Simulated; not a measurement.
# Tl2Os6, a composed functional: a self-consistent calculation at fixed positions

Program: an electronic-structure code (development build), plane waves with its own PAW datasets. The cell is a known structure type with other elements put in, at an estimated volume. It was generated, and needn't be a real material.

## Input

Lengths are in Å, energies in eV and positions fractional. Keys for the starting density, mixing and convergence are left out.

```yaml
crystal:
  lattice:
    - [4.91609828, 0.0, 0.0]
    - [-2.45804864, 4.25746856, 0.0]
    - [0.0, 0.0, 8.71235841]
  atoms:
    - { symbol: Tl, position: [0.3333, 0.6667, 0.25] }
    - { symbol: Tl, position: [0.6666, 0.3333, 0.75] }
    - { symbol: Os, position: [0.0, 0.0, 0.25] }
    - { symbol: Os, position: [0.0, 0.0, 0.75] }
    - { symbol: Os, position: [0.3333, 0.6667, 0.583] }
    - { symbol: Os, position: [0.6666, 0.3333, 0.083] }
    - { symbol: Os, position: [0.3333, 0.6667, 0.917] }
    - { symbol: Os, position: [0.6667, 0.3334, 0.417] }
kpoints:
  mp_grid: { grid: [4, 4, 2], shift: [0.0, 0.0, 0.0] }
magnetization:
  spin_polarized: false
scf:
  occupations: { method: fermi_dirac }
  lower_state_search: "off"
hamiltonian:
  pseudopotentials: { kind: paw }
  xc: { exchange: r2scan, correlation: pbe }
basis:
  ecutwfc: 500
```

## Result

- Free energy: -91265.3596 eV per cell, -11408.1699 eV per atom (its zero depends on the PAW datasets)
- Energy extrapolated to zero smearing: -91264.9948 eV per cell
- Valence electrons: 122
- k-points at the start of the run: 20
- Spin: not polarised

Electrons near each atom are the smooth valence density's integral over a sphere (radii in Å: Tl 1.40, Os 1.40). The spheres may overlap, only waves up to 11 Å⁻¹ are summed, and the values aren't ionic charges.

| Atom | Electrons |
|---|---|
| Tl 1 | 11.37 |
| Tl 2 | 11.37 |
| Os 3 | 14.34 |
| Os 4 | 14.34 |
| Os 5 | 14.27 |
| Os 6 | 14.27 |
| Os 7 | 14.27 |
| Os 8 | 14.27 |

Long-wave Fourier components of the smooth valence density, as its integral over the cell times exp(-iG·r), in electrons:

| h k l | d, Å | Re | Im |
|---|---|---|---|
| 0 0 2 | 4.356 | -18.4 | 0.00 |
| 0 1 0 | 4.258 | -9.08 | 0.00 |
| 1 0 0 | 4.258 | -9.08 | -0.01 |
| 1 -1 0 | 4.258 | -9.09 | -0.01 |
| 0 1 1 | 3.825 | -4.31 | 0.00 |
| 0 1 -1 | 3.825 | 4.32 | -0.01 |
| 1 0 1 | 3.825 | 4.31 | 0.00 |
| 1 0 -1 | 3.825 | -4.32 | 0.00 |
| 1 -1 1 | 3.825 | -4.32 | 0.00 |
| 1 -1 -1 | 3.825 | 4.32 | 0.00 |
| 0 1 2 | 3.045 | -20.4 | 0.00 |
| 0 1 -2 | 3.045 | -20.4 | 0.01 |
| 1 0 2 | 3.045 | -20.4 | 0.01 |
| 1 0 -2 | 3.045 | -20.4 | 0.00 |

This state isn't known to be the ground state.
